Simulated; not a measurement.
# Hg3Sr3F6, PBE: a self-consistent calculation at fixed positions

Program: an electronic-structure code (development build), plane waves with its own PAW datasets. The cell is disordered. It was generated, and needn't be a real material.

## Input

Lengths are in Å, energies in eV and positions fractional. Keys for the starting density, mixing and convergence are left out.

```yaml
crystal:
  lattice:
    - [6.611352, 0.201202, 0.28138]
    - [0.64654, 6.554363, -1.633655]
    - [-0.057957, -0.636847, 6.833193]
  atoms:
    - { symbol: Hg, position: [0.634326, 0.04613, 0.616395] }
    - { symbol: Hg, position: [0.448649, 0.778705, 0.214689] }
    - { symbol: Hg, position: [0.8441, 0.613596, 0.90073] }
    - { symbol: Sr, position: [0.131291, 0.047489, 0.640008] }
    - { symbol: Sr, position: [0.122915, 0.403773, 0.205091] }
    - { symbol: Sr, position: [0.384183, 0.542089, 0.708552] }
    - { symbol: F, position: [0.450899, 0.165048, 0.339673] }
    - { symbol: F, position: [0.806887, 0.821494, 0.276681] }
    - { symbol: F, position: [0.939384, 0.062165, 0.275367] }
    - { symbol: F, position: [0.930717, 0.970998, 0.98042] }
    - { symbol: F, position: [0.793532, 0.515839, 0.527414] }
    - { symbol: F, position: [0.549718, 0.445294, 0.2809] }
kpoints:
  mp_grid: { grid: [3, 3, 3], shift: [0.5, 0.5, 0.0] }
magnetization:
  spin_polarized: false
scf:
  occupations: { method: fermi_dirac }
  lower_state_search: "off"
hamiltonian:
  pseudopotentials: { kind: paw }
  xc: pbe
basis:
  ecutwfc: 420
```

## Result

- Free energy: -56922.8993 eV per cell, -4743.5749 eV per atom (its zero depends on the PAW datasets)
- Energy extrapolated to zero smearing: -56922.8331 eV per cell
- Valence electrons: 132
- k-points at the start of the run: 14
- Spin: not polarised

Electrons near each atom are the smooth valence density's integral over a sphere (radii in Å: Hg 1.40, Sr 1.40, F 0.96). The spheres may overlap, only waves up to 11 Å⁻¹ are summed, and the values aren't ionic charges.

| Atom | Electrons |
|---|---|
| Hg 1 | 18.48 |
| Hg 2 | 18.49 |
| Hg 3 | 18.46 |
| Sr 4 | 7.93 |
| Sr 5 | 7.88 |
| Sr 6 | 7.92 |
| F 7 | 6.61 |
| F 8 | 6.62 |
| F 9 | 6.59 |
| F 10 | 6.59 |
| F 11 | 6.60 |
| F 12 | 6.59 |

Long-wave Fourier components of the smooth valence density, as its integral over the cell times exp(-iG·r), in electrons:

| h k l | d, Å | Re | Im |
|---|---|---|---|
| 1 0 0 | 6.559 | -10.1 | 24.4 |
| 0 0 1 | 6.461 | -6.72 | -12.8 |
| 0 1 0 | 6.349 | 6.35 | 16.4 |
| 0 1 -1 | 5.557 | -20.6 | 20.9 |
| 1 1 0 | 4.896 | -11.4 | -0.92 |
| 1 0 1 | 4.782 | 8.63 | 10.9 |
| 1 0 -1 | 4.443 | 28.7 | -11.7 |
| 1 1 -1 | 4.354 | 7.63 | -1.51 |
| 1 -1 0 | 4.288 | 7.99 | 4.84 |
| 1 -1 1 | 4.135 | 26.5 | -7.78 |
| 0 1 1 | 3.918 | -8.10 | 15.8 |
| 1 1 1 | 3.567 | -12.0 | -12.9 |
| 0 1 -2 | 3.374 | 3.97 | 12.2 |
| 0 2 -1 | 3.326 | -38.9 | -21.5 |

This state isn't known to be the ground state.
